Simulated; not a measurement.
# Pt6Lu, PBE: a self-consistent calculation at fixed positions

Program: an electronic-structure code (development build), plane waves with its own PAW datasets. The cell is a crystal's, with a point defect. It was generated, and needn't be a real material.

## Input

Lengths are in Å, energies in eV and positions fractional. Keys for the starting density, mixing and convergence are left out.

```yaml
crystal:
  lattice:
    - [8.09398, -0.12363, 0.038942]
    - [-0.061815, 3.94462, 0.034193]
    - [0.019471, 0.034193, 4.197587]
  atoms:
    - { symbol: Pt, position: [0.991098, 0.479491, 0.474643] }
    - { symbol: Pt, position: [0.488342, 0.4637, 0.48335] }
    - { symbol: Pt, position: [0.247087, 0.048141, 0.451834] }
    - { symbol: Pt, position: [0.736448, 0.004564, 0.491216] }
    - { symbol: Pt, position: [0.264902, 0.503806, 0.995974] }
    - { symbol: Pt, position: [0.748881, 0.491316, 0.004508] }
    - { symbol: Lu, position: [0.991594, 0.967178, 0.990659] }
kpoints:
  mp_grid: { grid: [3, 5, 4], shift: [0.5, 0.0, 0.0] }
magnetization:
  spin_polarized: false
scf:
  occupations: { method: fermi_dirac }
  lower_state_search: "off"
hamiltonian:
  pseudopotentials: { kind: paw }
  xc: pbe
basis:
  ecutwfc: 420
```

## Result

- Free energy: -89872.7142 eV per cell, -12838.9592 eV per atom (its zero depends on the PAW datasets)
- Energy extrapolated to zero smearing: -89872.5879 eV per cell
- Valence electrons: 133
- k-points at the start of the run: 31
- Spin: not polarised

Electrons near each atom are the smooth valence density's integral over a sphere (radii in Å: Pt 1.40, Lu 1.40). The spheres may overlap, only waves up to 11 Å⁻¹ are summed, and the values aren't ionic charges.

| Atom | Electrons |
|---|---|
| Pt 1 | 17.00 |
| Pt 2 | 16.82 |
| Pt 3 | 16.96 |
| Pt 4 | 16.87 |
| Pt 5 | 16.85 |
| Pt 6 | 16.89 |
| Lu 7 | 23.13 |

Long-wave Fourier components of the smooth valence density, as its integral over the cell times exp(-iG·r), in electrons:

| h k l | d, Å | Re | Im |
|---|---|---|---|
| 1 0 0 | 8.091 | 20.6 | 0.97 |
| 0 0 1 | 4.197 | -6.34 | -7.33 |
| 2 0 0 | 4.045 | -6.87 | 5.13 |
| 0 1 0 | 3.943 | -7.32 | -5.39 |
| 1 0 1 | 3.741 | 16.3 | 1.14 |
| 1 0 -1 | 3.711 | 21.2 | 0.41 |
| 1 -1 0 | 3.588 | 21.3 | -3.35 |
| 1 1 0 | 3.502 | 15.6 | 6.58 |
| 2 0 1 | 2.927 | -4.45 | 5.06 |
| 2 0 -1 | 2.898 | -4.28 | 1.07 |
| 0 1 1 | 2.898 | -5.66 | 10.3 |
| 2 -1 0 | 2.868 | -3.35 | -8.31 |
| 0 1 -1 | 2.849 | -2.26 | 9.81 |
| 2 1 0 | 2.781 | -3.25 | -1.20 |

This state isn't known to be the ground state.
